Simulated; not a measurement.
# Yb4Au6Sn4, PBE: a self-consistent calculation at fixed positions

Program: an electronic-structure code (development build), plane waves with its own PAW datasets. The cell is strained, with displaced atoms. It was generated, and needn't be a real material.

## Input

Lengths are in Å, energies in eV and positions fractional. Keys for the starting density, mixing and convergence are left out.

```yaml
crystal:
  lattice:
    - [4.780886, -0.080646, 0.007258]
    - [-2.460284, 4.34286, 0.015153]
    - [-2.389929, 1.545603, 15.82342]
  atoms:
    - { symbol: Yb, position: [0.445896, 0.575102, 0.281169] }
    - { symbol: Yb, position: [0.58846, 0.440503, 0.735963] }
    - { symbol: Yb, position: [0.506788, 0.527506, 0.50316] }
    - { symbol: Yb, position: [0.001178, 0.010758, 0.996206] }
    - { symbol: Au, position: [0.061086, 0.946453, 0.189062] }
    - { symbol: Au, position: [0.935439, 0.058612, 0.806082] }
    - { symbol: Au, position: [0.198245, 0.789715, 0.605169] }
    - { symbol: Au, position: [0.806578, 0.185651, 0.387213] }
    - { symbol: Au, position: [0.360942, 0.65563, 0.069203] }
    - { symbol: Au, position: [0.597055, 0.304753, 0.937034] }
    - { symbol: Sn, position: [0.10815, 0.878295, 0.380825] }
    - { symbol: Sn, position: [0.87691, 0.15408, 0.615179] }
    - { symbol: Sn, position: [0.249689, 0.686126, 0.865135] }
    - { symbol: Sn, position: [0.729182, 0.299629, 0.133333] }
kpoints:
  mp_grid: { grid: [5, 4, 2], shift: [0.5, 0.0, 0.5] }
magnetization:
  spin_polarized: false
scf:
  occupations: { method: fermi_dirac }
  lower_state_search: "off"
hamiltonian:
  pseudopotentials: { kind: paw }
  xc: pbe
basis:
  ecutwfc: 420
```

## Result

- Free energy: -158181.7978 eV per cell, -11298.6998 eV per atom (its zero depends on the PAW datasets)
- Energy extrapolated to zero smearing: -158181.5274 eV per cell
- Valence electrons: 266
- k-points at the start of the run: 20
- Spin: not polarised

Electrons near each atom are the smooth valence density's integral over a sphere (radii in Å: Yb 1.40, Au 1.40, Sn 1.40). The spheres may overlap, only waves up to 11 Å⁻¹ are summed, and the values aren't ionic charges.

| Atom | Electrons |
|---|---|
| Yb 1 | 22.00 |
| Yb 2 | 22.00 |
| Yb 3 | 21.99 |
| Yb 4 | 22.12 |
| Au 5 | 17.85 |
| Au 6 | 17.89 |
| Au 7 | 17.85 |
| Au 8 | 17.87 |
| Au 9 | 17.83 |
| Au 10 | 17.89 |
| Sn 11 | 12.35 |
| Sn 12 | 12.30 |
| Sn 13 | 12.20 |
| Sn 14 | 12.18 |

Long-wave Fourier components of the smooth valence density, as its integral over the cell times exp(-iG·r), in electrons:

| h k l | d, Å | Re | Im |
|---|---|---|---|
| 0 0 1 | 15.820 | 9.92 | 0.07 |
| 0 0 2 | 7.910 | 6.27 | 3.44 |
| 0 0 3 | 5.273 | 8.34 | -0.63 |
| 0 1 0 | 4.280 | -4.76 | 0.73 |
| 0 1 1 | 4.238 | 33.2 | -10.4 |
| 1 -1 -1 | 4.221 | -10.5 | -1.12 |
| 1 -1 0 | 4.170 | 34.4 | 4.37 |
| 1 0 0 | 4.107 | -4.92 | 2.34 |
| 1 0 -1 | 4.054 | 24.8 | -4.11 |
| 0 1 -1 | 4.032 | 5.10 | -4.71 |
| 1 -1 -2 | 3.993 | -2.76 | -2.64 |
| 0 0 4 | 3.955 | 3.87 | -10.0 |
| 0 1 2 | 3.930 | 22.0 | 3.40 |
| 1 0 1 | 3.901 | 2.46 | -2.20 |

This state isn't known to be the ground state.
